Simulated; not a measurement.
# Ag2Ga2Se4, PBE with spin-orbit coupling: a self-consistent calculation at fixed positions

Program: an electronic-structure code (development build), plane waves with its own PAW datasets. The cell matches entry 1509351 of the Crystallography Open Database, at 1.046 times its volume per atom.

## Input

Lengths are in Å, energies in eV and positions fractional. Keys for the starting density, mixing and convergence are left out.

```yaml
crystal:
  lattice:
    - [0.0, 6.062714, 0.0]
    - [6.062714, 0.0, 0.0]
    - [3.031357, 3.031357, -5.521708]
  atoms:
    - { symbol: Ag, position: [0.0, 0.0, 0.0] }
    - { symbol: Ag, position: [0.75, 0.25, 0.5] }
    - { symbol: Ga, position: [0.5, 0.5, 0.0] }
    - { symbol: Ga, position: [0.25, 0.75, 0.5] }
    - { symbol: Se, position: [0.375, 0.395, 0.75] }
    - { symbol: Se, position: [0.605, 0.125, 0.25] }
    - { symbol: Se, position: [0.875, 0.855, 0.75] }
    - { symbol: Se, position: [0.145, 0.625, 0.25] }
kpoints:
  mp_grid: { grid: [4, 4, 3], shift: [0.5, 0.5, 0.5] }
magnetization:
  noncollinear: true
  spin_orbit: true
scf:
  occupations: { method: methfessel_paxton, width: 0.0983 }
hamiltonian:
  pseudopotentials: { kind: paw_fr }
  xc: pbe
basis:
  ecutwfc: 420
```

## Result

- Free energy: -44632.5568 eV per cell, -5579.0696 eV per atom (its zero depends on the PAW datasets)
- Energy extrapolated to zero smearing: -44632.5568 eV per cell
- Valence electrons: 128
- k-points at the start of the run: 16
- Spin: spinor wavefunctions, with every site's spin moment under 0.01 μB

Electrons near each atom are the smooth valence density's integral over a sphere (radii in Å: Ag 1.40, Ga 1.40, Se 1.40). The spheres may overlap, only waves up to 11 Å⁻¹ are summed, and the values aren't ionic charges.

| Atom | Electrons |
|---|---|
| Ag 1 | 18.10 |
| Ag 2 | 18.10 |
| Ga 3 | 12.03 |
| Ga 4 | 12.03 |
| Se 5 | 15.09 |
| Se 6 | 15.09 |
| Se 7 | 15.09 |
| Se 8 | 15.09 |

Long-wave Fourier components of the smooth valence density, as its integral over the cell times exp(-iG·r), in electrons:

| h k l | d, Å | Re | Im |
|---|---|---|---|
| 0 1 0 | 5.314 | 2.79 | -2.79 |
| 0 1 1 | 5.314 | 2.79 | 2.79 |
| 1 0 0 | 5.314 | 2.79 | 2.79 |
| 1 0 1 | 5.314 | 2.79 | -2.79 |
| 1 1 0 | 3.386 | 46.5 | 46.4 |
| 1 1 2 | 3.386 | 46.5 | -46.4 |
| 1 -1 1 | 3.386 | 46.5 | 46.4 |
| 1 -1 -1 | 3.386 | 46.5 | -46.4 |
| 0 1 2 | 3.147 | 5.89 | -5.89 |
| 0 1 -1 | 3.147 | 5.89 | 5.89 |
| 1 0 2 | 3.147 | 5.89 | 5.89 |
| 1 0 -1 | 3.147 | 5.89 | -5.89 |
| 0 2 1 | 3.031 | 0.51 | 0.00 |
| 2 0 1 | 3.031 | 0.51 | 0.00 |

This state isn't known to be the ground state.
